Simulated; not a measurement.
# Mn2Br4, PBE: a self-consistent calculation at fixed positions

Program: an electronic-structure code (development build), plane waves with its own PAW datasets. The cell is strained, with displaced atoms. It was generated, and needn't be a real material.

## Input

Lengths are in Å, energies in eV and positions fractional. Keys for the starting density, mixing and convergence are left out.

```yaml
crystal:
  lattice:
    - [5.668692, 3.242378, 0.013307]
    - [-1.883816, 3.232422, -0.009368]
    - [3.794625, -0.001944, 6.147938]
  atoms:
    - { symbol: Mn, position: [0.084292, 0.99441, 0.979384] }
    - { symbol: Mn, position: [0.521601, 0.542038, 0.028038] }
    - { symbol: Br, position: [0.016816, 0.643731, 0.265809] }
    - { symbol: Br, position: [0.542277, 0.126204, 0.197044] }
    - { symbol: Br, position: [0.486074, 0.8463, 0.7429] }
    - { symbol: Br, position: [0.970151, 0.369362, 0.773169] }
kpoints:
  mp_grid: { grid: [3, 5, 3], shift: [0.0, 0.5, 0.5] }
magnetization:
  spin_polarized: false
scf:
  occupations: { method: fermi_dirac }
  lower_state_search: "off"
hamiltonian:
  pseudopotentials: { kind: paw }
  xc: pbe
basis:
  ecutwfc: 420
```

## Result

- Free energy: -18929.7343 eV per cell, -3154.9557 eV per atom (its zero depends on the PAW datasets)
- Energy extrapolated to zero smearing: -18929.5398 eV per cell
- Valence electrons: 58
- k-points at the start of the run: 23
- Spin: not polarised

Electrons near each atom are the smooth valence density's integral over a sphere (radii in Å: Mn 1.40, Br 1.40). The spheres may overlap, only waves up to 11 Å⁻¹ are summed, and the values aren't ionic charges.

| Atom | Electrons |
|---|---|
| Mn 1 | 14.21 |
| Mn 2 | 14.53 |
| Br 3 | 6.04 |
| Br 4 | 6.31 |
| Br 5 | 6.11 |
| Br 6 | 6.05 |

Long-wave Fourier components of the smooth valence density, as its integral over the cell times exp(-iG·r), in electrons:

| h k l | d, Å | Re | Im |
|---|---|---|---|
| 0 0 1 | 6.136 | 28.5 | -0.35 |
| 1 0 1 | 5.775 | -1.40 | -0.95 |
| 1 0 0 | 5.755 | -1.62 | -3.55 |
| 0 1 -1 | 3.583 | 0.54 | -1.19 |
| 0 1 0 | 3.574 | 0.24 | 4.01 |
| 1 0 2 | 3.473 | 0.79 | 5.77 |
| 1 0 -1 | 3.461 | -3.35 | -6.48 |
| 2 0 1 | 3.265 | 13.2 | -13.4 |
| 1 -1 1 | 3.258 | 11.5 | -5.02 |
| 1 1 0 | 3.235 | 12.9 | -9.40 |
| 0 0 2 | 3.068 | 9.09 | -1.58 |
| 2 0 2 | 2.887 | 5.04 | -13.5 |
| 1 -1 2 | 2.885 | 26.0 | -5.35 |
| 2 0 0 | 2.878 | 24.5 | -12.1 |

This state isn't known to be the ground state.
